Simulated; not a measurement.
# O6B2Ti2, LDA: a self-consistent calculation at fixed positions

Program: an electronic-structure code (development build), plane waves with its own PAW datasets. The cell is a known structure type with other elements put in, at an estimated volume. It was generated, and needn't be a real material.

## Input

Lengths are in Å, energies in eV and positions fractional. Keys for the starting density, mixing and convergence are left out.

```yaml
crystal:
  lattice:
    - [4.4619262, 0.0, 0.0]
    - [0.0, 7.86076002, 0.0]
    - [0.0, 0.0, 2.73592916]
  atoms:
    - { symbol: O, position: [0.2836, 0.083, 0.5] }
    - { symbol: O, position: [0.7164, 0.917, 0.5] }
    - { symbol: O, position: [0.2836, 0.417, 0.5] }
    - { symbol: O, position: [0.7164, 0.583, 0.5] }
    - { symbol: B, position: [0.0744, 0.25, 0.5] }
    - { symbol: B, position: [0.9256, 0.75, 0.5] }
    - { symbol: O, position: [0.864, 0.25, 0.0] }
    - { symbol: O, position: [0.136, 0.75, 0.0] }
    - { symbol: Ti, position: [0.5, 0.0, 0.0] }
    - { symbol: Ti, position: [0.5, 0.5, 0.0] }
kpoints:
  mp_grid: { grid: [4, 3, 7], shift: [0.0, 0.5, 0.5] }
magnetization:
  spin_polarized: false
scf:
  occupations: { method: fermi_dirac }
hamiltonian:
  pseudopotentials: { kind: paw }
  xc: lda
basis:
  ecutwfc: 420
```

## Result

- Free energy: -8537.6232 eV per cell, -853.7623 eV per atom (its zero depends on the PAW datasets)
- Energy extrapolated to zero smearing: -8537.5392 eV per cell
- Valence electrons: 66
- k-points at the start of the run: 24
- Spin: not polarised

Electrons near each atom are the smooth valence density's integral over a sphere (radii in Å: O 0.95, B 1.15, Ti 1.40). The spheres may overlap, only waves up to 11 Å⁻¹ are summed, and the values aren't ionic charges.

| Atom | Electrons |
|---|---|
| O 1 | 5.91 |
| O 2 | 5.91 |
| O 3 | 5.91 |
| O 4 | 5.91 |
| B 5 | 3.39 |
| B 6 | 3.39 |
| O 7 | 5.66 |
| O 8 | 5.66 |
| Ti 9 | 12.89 |
| Ti 10 | 12.89 |

Long-wave Fourier components of the smooth valence density, as its integral over the cell times exp(-iG·r), in electrons:

| h k l | d, Å | Re | Im |
|---|---|---|---|
| 1 0 0 | 4.462 | -12.6 | 0.00 |
| 0 2 0 | 3.930 | 14.3 | 0.00 |
| 1 1 0 | 3.880 | -3.75 | 0.00 |
| 1 -1 0 | 3.880 | 3.75 | 0.00 |
| 1 2 0 | 2.949 | -23.9 | 0.00 |
| 1 -2 0 | 2.949 | -23.9 | 0.00 |
| 0 0 1 | 2.736 | 3.27 | 0.00 |
| 1 0 1 | 2.332 | -4.93 | 0.00 |
| 1 0 -1 | 2.332 | -4.93 | 0.00 |
| 1 3 0 | 2.260 | -18.8 | 0.00 |
| 1 -3 0 | 2.260 | 18.8 | 0.00 |
| 0 2 1 | 2.245 | -1.64 | 0.00 |
| 0 2 -1 | 2.245 | -1.64 | 0.00 |
| 1 1 1 | 2.236 | 12.5 | 0.00 |

This state isn't known to be the ground state.
